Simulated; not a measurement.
# H2SrK2, PBE: a self-consistent calculation at fixed positions

Program: an electronic-structure code (development build), plane waves with its own PAW datasets. The cell is a known structure type with other elements put in, then strained and with its atoms displaced. It was generated, and needn't be a real material.

## Input

Lengths are in Å, energies in eV and positions fractional. Keys for the starting density, mixing and convergence are left out.

```yaml
crystal:
  lattice:
    - [2.605651, 4.612417, -0.047468]
    - [-2.576782, 4.59575, -0.037954]
    - [-0.010292, -0.053353, 5.623161]
  atoms:
    - { symbol: H, position: [0.338811, 0.332614, 0.136657] }
    - { symbol: H, position: [0.657441, 0.643278, 0.875262] }
    - { symbol: Sr, position: [0.020029, 0.972989, 0.986649] }
    - { symbol: K, position: [0.312236, 0.349108, 0.470689] }
    - { symbol: K, position: [0.667966, 0.661672, 0.505959] }
kpoints:
  mp_grid: { grid: [4, 4, 3], shift: [0.5, 0.5, 0.5] }
magnetization:
  spin_polarized: false
scf:
  occupations: { method: fermi_dirac }
  lower_state_search: "off"
hamiltonian:
  pseudopotentials: { kind: paw }
  xc: pbe
basis:
  ecutwfc: 420
```

## Result

- Free energy: -6649.4466 eV per cell, -1329.8893 eV per atom (its zero depends on the PAW datasets)
- Energy extrapolated to zero smearing: -6649.4311 eV per cell
- Valence electrons: 30
- k-points at the start of the run: 24
- Spin: not polarised

Electrons near each atom are the smooth valence density's integral over a sphere (radii in Å: H 0.66, Sr 1.40, K 1.40). The spheres may overlap, only waves up to 11 Å⁻¹ are summed, and the values aren't ionic charges.

| Atom | Electrons |
|---|---|
| H 1 | 0.63 |
| H 2 | 0.61 |
| Sr 3 | 7.93 |
| K 4 | 7.99 |
| K 5 | 7.93 |

Long-wave Fourier components of the smooth valence density, as its integral over the cell times exp(-iG·r), in electrons:

| h k l | d, Å | Re | Im |
|---|---|---|---|
| 0 0 1 | 5.622 | -5.59 | -0.48 |
| 1 1 0 | 4.603 | -0.68 | 0.05 |
| 1 0 0 | 4.528 | -0.15 | -1.21 |
| 0 1 0 | 4.504 | -1.80 | 1.27 |
| 1 1 -1 | 3.595 | 8.32 | -0.64 |
| 1 0 -1 | 3.548 | 11.7 | -1.18 |
| 1 1 1 | 3.530 | 12.7 | 1.41 |
| 0 1 -1 | 3.526 | 12.9 | -0.28 |
| 1 0 1 | 3.506 | 7.21 | 0.31 |
| 0 1 1 | 3.505 | 8.48 | 1.46 |
| 0 0 2 | 2.811 | 13.4 | 2.05 |
| 2 1 0 | 2.648 | 14.3 | 0.62 |
| 1 2 0 | 2.633 | 14.1 | 1.02 |
| 1 -1 0 | 2.591 | 13.7 | -0.38 |

This state isn't known to be the ground state.
